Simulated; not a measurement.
# Ba2Cr2S4, a composed functional: a self-consistent calculation at fixed positions

Program: an electronic-structure code (development build), plane waves with its own PAW datasets. The cell is strained, with displaced atoms. It was generated, and needn't be a real material.

## Input

Lengths are in Å, energies in eV and positions fractional. Keys for the starting density, mixing and convergence are left out.

```yaml
crystal:
  lattice:
    - [4.234685, 0.039236, -0.019982]
    - [0.044152, 4.755596, 0.017909]
    - [-0.044287, 0.035274, 9.304923]
  atoms:
    - { symbol: Ba, position: [0.276735, 0.747081, 0.318492] }
    - { symbol: Ba, position: [0.739067, 0.259992, 0.672678] }
    - { symbol: Cr, position: [0.73205, 0.231007, 0.100043] }
    - { symbol: Cr, position: [0.250687, 0.757403, 0.912883] }
    - { symbol: S, position: [0.795075, 0.757297, 0.057253] }
    - { symbol: S, position: [0.245057, 0.248365, 0.950797] }
    - { symbol: S, position: [0.729472, 0.242813, 0.342388] }
    - { symbol: S, position: [0.252554, 0.733686, 0.653516] }
kpoints:
  mp_grid: { grid: [4, 4, 2], shift: [0.0, 0.5, 0.0] }
magnetization:
  spin_polarized: false
scf:
  occupations: { method: fermi_dirac, width: 0.0614 }
  lower_state_search: "off"
hamiltonian:
  pseudopotentials: { kind: paw }
  xc: { exchange: r2scan, correlation: pbesol }
basis:
  ecutwfc: 500
```

## Result

- Free energy: -22365.4396 eV per cell, -2795.6800 eV per atom (its zero depends on the PAW datasets)
- Energy extrapolated to zero smearing: -22365.3980 eV per cell
- Valence electrons: 72
- k-points at the start of the run: 16
- Spin: not polarised

Electrons near each atom are the smooth valence density's integral over a sphere (radii in Å: Ba 1.40, Cr 1.40, S 1.32). The spheres may overlap, only waves up to 11 Å⁻¹ are summed, and the values aren't ionic charges.

| Atom | Electrons |
|---|---|
| Ba 1 | 7.38 |
| Ba 2 | 7.37 |
| Cr 3 | 13.36 |
| Cr 4 | 13.28 |
| S 5 | 5.54 |
| S 6 | 5.50 |
| S 7 | 5.49 |
| S 8 | 5.43 |

Long-wave Fourier components of the smooth valence density, as its integral over the cell times exp(-iG·r), in electrons:

| h k l | d, Å | Re | Im |
|---|---|---|---|
| 0 0 1 | 9.304 | 18.6 | -1.46 |
| 0 1 0 | 4.755 | 1.43 | 0.11 |
| 0 0 2 | 4.652 | 4.97 | -1.61 |
| 0 1 1 | 4.247 | -4.57 | -0.66 |
| 1 0 0 | 4.234 | -1.94 | -0.22 |
| 0 1 -1 | 4.221 | 8.74 | 2.02 |
| 1 0 -1 | 3.868 | -10.8 | -2.11 |
| 1 0 1 | 3.840 | 12.6 | 0.28 |
| 0 1 2 | 3.338 | -13.9 | 0.87 |
| 0 1 -2 | 3.313 | 15.8 | 1.39 |
| 1 1 0 | 3.192 | 26.9 | 2.93 |
| 1 0 -2 | 3.146 | -20.6 | -1.56 |
| 1 -1 0 | 3.133 | -26.6 | -0.68 |
| 1 0 2 | 3.116 | 22.6 | -1.59 |

This state isn't known to be the ground state.
